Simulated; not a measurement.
# Dy4Pb2Pd4, PBE: a self-consistent calculation at fixed positions

Program: an electronic-structure code (development build), plane waves with its own PAW datasets. The cell matches entry 1532876 of the Crystallography Open Database, at 1.020 times its volume per atom.

## Input

Lengths are in Å, energies in eV and positions fractional. Keys for the starting density, mixing and convergence are left out.

```yaml
crystal:
  lattice:
    - [7.80116921, 0.0, 0.0]
    - [0.0, 7.80116921, 0.0]
    - [0.0, 0.0, 3.68108077]
  atoms:
    - { symbol: Dy, position: [0.1726, 0.6726, 0.5], spin: 5.0 }
    - { symbol: Dy, position: [0.3274, 0.1726, 0.5], spin: -5.0 }
    - { symbol: Dy, position: [0.8274, 0.3274, 0.5], spin: 5.0 }
    - { symbol: Dy, position: [0.6726, 0.8274, 0.5], spin: -5.0 }
    - { symbol: Pb, position: [0.0, 0.0, 0.0] }
    - { symbol: Pb, position: [0.5, 0.5, 0.0] }
    - { symbol: Pd, position: [0.3741, 0.8741, 0.0], spin: 1.0 }
    - { symbol: Pd, position: [0.1259, 0.3741, 0.0], spin: -1.0 }
    - { symbol: Pd, position: [0.6259, 0.1259, 0.0], spin: 1.0 }
    - { symbol: Pd, position: [0.8741, 0.6259, 0.0], spin: -1.0 }
kpoints:
  mp_grid: { grid: [3, 3, 5], shift: [0.5, 0.5, 0.0] }
magnetization:
  spin_polarized: true
scf:
  occupations: { method: fermi_dirac }
hamiltonian:
  pseudopotentials: { kind: paw }
  xc: pbe
basis:
  ecutwfc: 420
```

## Result

- Free energy: -94133.6680 eV per cell, -9413.3668 eV per atom (its zero depends on the PAW datasets)
- Energy extrapolated to zero smearing: -94133.3137 eV per cell
- Valence electrons: 180
- k-points at the start of the run: 23 (the crystal's symmetry wasn't imposed)
- Spin: collinear
- Total spin moment of the cell: about 0.0 μB

Electrons near each atom are the smooth valence density's integral over a sphere (radii in Å: Dy 1.40, Pb 1.40, Pd 1.40). The spheres may overlap, only waves up to 11 Å⁻¹ are summed, and the values aren't ionic charges. The spin moments are the program's own, from other spheres that don't overlap.

| Atom | Electrons | Spin moment, μB |
|---|---|---|
| Dy 1 | 17.86 | 4.66 |
| Dy 2 | 17.86 | -4.66 |
| Dy 3 | 17.86 | 4.66 |
| Dy 4 | 17.86 | -4.66 |
| Pb 5 | 12.09 | 0.00 |
| Pb 6 | 12.09 | 0.00 |
| Pd 7 | 17.37 | 0.00 |
| Pd 8 | 17.37 | 0.00 |
| Pd 9 | 17.37 | 0.00 |
| Pd 10 | 17.37 | 0.00 |

Long-wave Fourier components of the smooth valence density, as its integral over the cell times exp(-iG·r), in electrons:

| h k l | d, Å | Re | Im |
|---|---|---|---|
| 1 1 0 | 5.516 | -23.2 | 0.00 |
| 1 -1 0 | 5.516 | -23.2 | 0.00 |
| 0 2 0 | 3.901 | -15.0 | 0.00 |
| 2 0 0 | 3.901 | -15.0 | 0.00 |
| 0 0 1 | 3.681 | 14.6 | 0.00 |
| 1 2 0 | 3.489 | -3.63 | 0.00 |
| 1 -2 0 | 3.489 | 3.63 | 0.00 |
| 2 1 0 | 3.489 | 3.63 | 0.00 |
| 2 -1 0 | 3.489 | -3.63 | 0.00 |
| 1 1 1 | 3.062 | 3.04 | 0.00 |
| 1 1 -1 | 3.062 | 3.04 | 0.00 |
| 1 -1 1 | 3.062 | 3.04 | 0.00 |
| 1 -1 -1 | 3.062 | 3.04 | 0.00 |
| 2 2 0 | 2.758 | 28.7 | 0.00 |

This state isn't known to be the ground state. An open f shell has many self-consistent states, and a run often ends in a higher one.
